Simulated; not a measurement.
# Ir2Sb4La2, r2SCAN: a self-consistent calculation at fixed positions

Program: an electronic-structure code (development build), plane waves with its own PAW datasets. The cell is a known structure type with other elements put in, then strained and with its atoms displaced. It was generated, and needn't be a real material.

## Input

Lengths are in Å, energies in eV and positions fractional. Keys for the starting density, mixing and convergence are left out.

```yaml
crystal:
  lattice:
    - [4.399195, -0.020707, 0.031056]
    - [-0.020707, 4.603832, -0.04726]
    - [0.073034, -0.111139, 9.889949]
  atoms:
    - { symbol: Ir, position: [0.730274, 0.285733, 0.999301] }
    - { symbol: Ir, position: [0.240509, 0.724816, 0.972691] }
    - { symbol: Sb, position: [0.27123, 0.248628, 0.169742] }
    - { symbol: Sb, position: [0.788745, 0.751806, 0.827364] }
    - { symbol: La, position: [0.246227, 0.228343, 0.750668] }
    - { symbol: La, position: [0.730148, 0.772092, 0.241431] }
    - { symbol: Sb, position: [0.734356, 0.237367, 0.491793] }
    - { symbol: Sb, position: [0.238616, 0.733991, 0.499947] }
kpoints:
  mp_grid: { grid: [4, 4, 2], shift: [0.0, 0.5, 0.5] }
magnetization:
  spin_polarized: false
scf:
  occupations: { method: fermi_dirac }
  lower_state_search: "off"
hamiltonian:
  pseudopotentials: { kind: paw }
  xc: r2scan
basis:
  ecutwfc: 500
```

## Result

- Free energy: -62428.5616 eV per cell, -7803.5702 eV per atom (its zero depends on the PAW datasets)
- Energy extrapolated to zero smearing: -62428.4796 eV per cell
- Valence electrons: 116
- k-points at the start of the run: 16
- Spin: not polarised

Electrons near each atom are the smooth valence density's integral over a sphere (radii in Å: Ir 1.40, Sb 1.40, La 1.40). The spheres may overlap, only waves up to 11 Å⁻¹ are summed, and the values aren't ionic charges.

| Atom | Electrons |
|---|---|
| Ir 1 | 15.88 |
| Ir 2 | 15.95 |
| Sb 3 | 13.20 |
| Sb 4 | 13.32 |
| La 5 | 8.25 |
| La 6 | 8.23 |
| Sb 7 | 13.11 |
| Sb 8 | 13.11 |

Long-wave Fourier components of the smooth valence density, as its integral over the cell times exp(-iG·r), in electrons:

| h k l | d, Å | Re | Im |
|---|---|---|---|
| 0 0 1 | 9.887 | 17.8 | 2.23 |
| 0 0 2 | 4.944 | 23.3 | 5.10 |
| 0 1 0 | 4.603 | -3.23 | 0.13 |
| 1 0 0 | 4.399 | -0.58 | -0.43 |
| 0 1 -1 | 4.207 | 5.44 | 0.48 |
| 0 1 1 | 4.139 | -14.4 | -0.30 |
| 1 0 1 | 4.040 | -4.26 | 4.81 |
| 1 0 -1 | 3.998 | 4.23 | -4.49 |
| 0 1 -2 | 3.405 | 12.6 | -0.17 |
| 0 1 2 | 3.333 | -23.8 | -1.29 |
| 1 0 2 | 3.310 | -13.6 | 3.58 |
| 0 0 3 | 3.296 | -18.5 | 3.49 |
| 1 0 -2 | 3.263 | 11.2 | -2.73 |
| 1 -1 0 | 3.194 | -12.4 | -5.34 |

This state isn't known to be the ground state.
